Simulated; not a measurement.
# BaNbO3, r2SCANh: a self-consistent calculation at fixed positions

Program: an electronic-structure code (development build), plane waves with its own PAW datasets. The cell is strained, with displaced atoms. It was generated, and needn't be a real material.

## Input

Lengths are in Å, energies in eV and positions fractional. Keys for the starting density, mixing and convergence are left out.

```yaml
crystal:
  lattice:
    - [4.13898, 0.007419, 0.073402]
    - [0.007419, 4.078438, -0.049826]
    - [0.073402, -0.049826, 4.070632]
  atoms:
    - { symbol: Ba, position: [0.457095, 0.503703, 0.490105] }
    - { symbol: Nb, position: [0.967388, 0.999101, 0.961566], spin: 1.0 }
    - { symbol: O, position: [0.982278, 0.002134, 0.493492] }
    - { symbol: O, position: [0.502087, 0.000186, 0.017845] }
    - { symbol: O, position: [0.996311, 0.500884, 0.022016] }
kpoints:
  mp_grid: { grid: [4, 5, 5], shift: [0, 0, 0] }
magnetization:
  spin_polarized: true
scf:
  occupations: { method: fermi_dirac }
hamiltonian:
  pseudopotentials: { kind: paw }
  xc: r2scanh
basis:
  ecutwfc: 500
```

## Result

- Free energy: -12240.1245 eV per cell, -2448.0249 eV per atom (its zero depends on the PAW datasets)
- Energy extrapolated to zero smearing: -12240.1081 eV per cell
- Valence electrons: 41
- k-points at the start of the run: 51
- Spin: collinear
- Total spin moment of the cell: about 0.9 μB

Electrons near each atom are the smooth valence density's integral over a sphere (radii in Å: Ba 1.40, Nb 1.40, O 0.95). The spheres may overlap, only waves up to 11 Å⁻¹ are summed, and the values aren't ionic charges. The spin moments are the program's own, from other spheres that don't overlap.

| Atom | Electrons | Spin moment, μB |
|---|---|---|
| Ba 1 | 7.41 | 0.01 |
| Nb 2 | 11.92 | 0.35 |
| O 3 | 5.81 | 0.00 |
| O 4 | 5.79 | 0.01 |
| O 5 | 5.78 | 0.00 |

Long-wave Fourier components of the smooth valence density, as the integral over the cell of the density times exp(-iG·r), in electrons:

| h k l | d, Å | Re | Im |
|---|---|---|---|
| 1 0 0 | 4.137 | 8.59 | 1.12 |
| 0 1 0 | 4.077 | 8.58 | 0.13 |
| 0 0 1 | 4.068 | 8.29 | 0.22 |
| 1 0 1 | 2.954 | 4.63 | 3.32 |
| 0 1 -1 | 2.916 | 5.09 | -1.66 |
| 1 1 0 | 2.910 | 4.95 | 2.58 |
| 1 -1 0 | 2.898 | 4.87 | 2.70 |
| 1 0 -1 | 2.850 | 4.88 | 0.36 |
| 0 1 1 | 2.845 | 4.78 | 1.69 |
| 1 -1 1 | 2.409 | -8.66 | 1.77 |
| 1 1 1 | 2.376 | -8.59 | 2.04 |
| 1 1 -1 | 2.358 | -8.08 | -1.67 |
| 1 -1 -1 | 2.314 | -7.85 | -1.90 |
| 2 0 0 | 2.068 | 14.1 | 2.89 |

This state isn't known to be the ground state.
